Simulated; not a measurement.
# K2Te, HSE06: a self-consistent calculation at fixed positions

Program: an electronic-structure code (development build), plane waves with its own PAW datasets. The cell is strained, with displaced atoms. It was generated, and needn't be a real material.

## Input

Lengths are in Å, energies in eV and positions fractional. Keys for the starting density, mixing and convergence are left out.

```yaml
crystal:
  lattice:
    - [-0.072697, 3.966983, 4.025374]
    - [4.044949, -0.239334, 4.192011]
    - [3.907101, 3.995771, -0.101486]
  atoms:
    - { symbol: K, position: [0.261825, 0.232661, 0.254764] }
    - { symbol: K, position: [0.755808, 0.730786, 0.769081] }
    - { symbol: Te, position: [0.00356, 0.990377, 0.010816] }
kpoints:
  mp_grid: { grid: [2, 2, 2], shift: [0, 0, 0] }
magnetization:
  spin_polarized: false
scf:
  occupations: { method: fermi_dirac, width: 0.0253 }
hamiltonian:
  pseudopotentials: { kind: paw }
  xc: hse06
basis:
  ecutwfc: 420
```

## Result

The hybrid ran on the mesh above. Its free energy and density were then corrected to a 4×4×4 mesh, by adding the change that a PBE run showed between the two meshes.

- Free energy: -10065.0569 eV per cell, -3355.0190 eV per atom (its zero depends on the PAW datasets)
- Valence electrons: 34
- k-points at the start of the run: 8
- Spin: not polarised

Electrons near each atom are the smooth valence density's integral over a sphere (radii in Å: K 1.40, Te 1.40). The spheres may overlap, only waves up to 11 Å⁻¹ are summed, and the values aren't ionic charges.

| Atom | Electrons |
|---|---|
| K 1 | 7.83 |
| K 2 | 7.83 |
| Te 3 | 14.17 |

Long-wave Fourier components of the smooth valence density, as its integral over the cell times exp(-iG·r), in electrons:

| h k l | d, Å | Re | Im |
|---|---|---|---|
| 0 1 0 | 4.930 | 13.1 | 0.78 |
| 0 0 1 | 4.710 | 13.5 | -0.92 |
| 1 0 0 | 4.676 | 12.6 | -0.27 |
| 1 1 1 | 4.562 | 12.4 | -0.38 |
| 1 1 0 | 4.152 | -0.66 | -0.30 |
| 1 0 1 | 4.090 | -0.64 | 0.56 |
| 0 1 1 | 4.008 | -0.70 | -0.58 |
| 0 1 -1 | 3.013 | 19.3 | 3.11 |
| 1 -1 0 | 2.939 | 18.9 | -2.44 |
| 1 2 1 | 2.903 | 18.8 | 1.25 |
| 1 0 -1 | 2.865 | 18.6 | 0.60 |
| 2 1 1 | 2.825 | 18.3 | -1.14 |
| 1 1 2 | 2.792 | 18.0 | -1.70 |
| 1 2 0 | 2.560 | 8.15 | 0.83 |

This state isn't known to be the ground state.
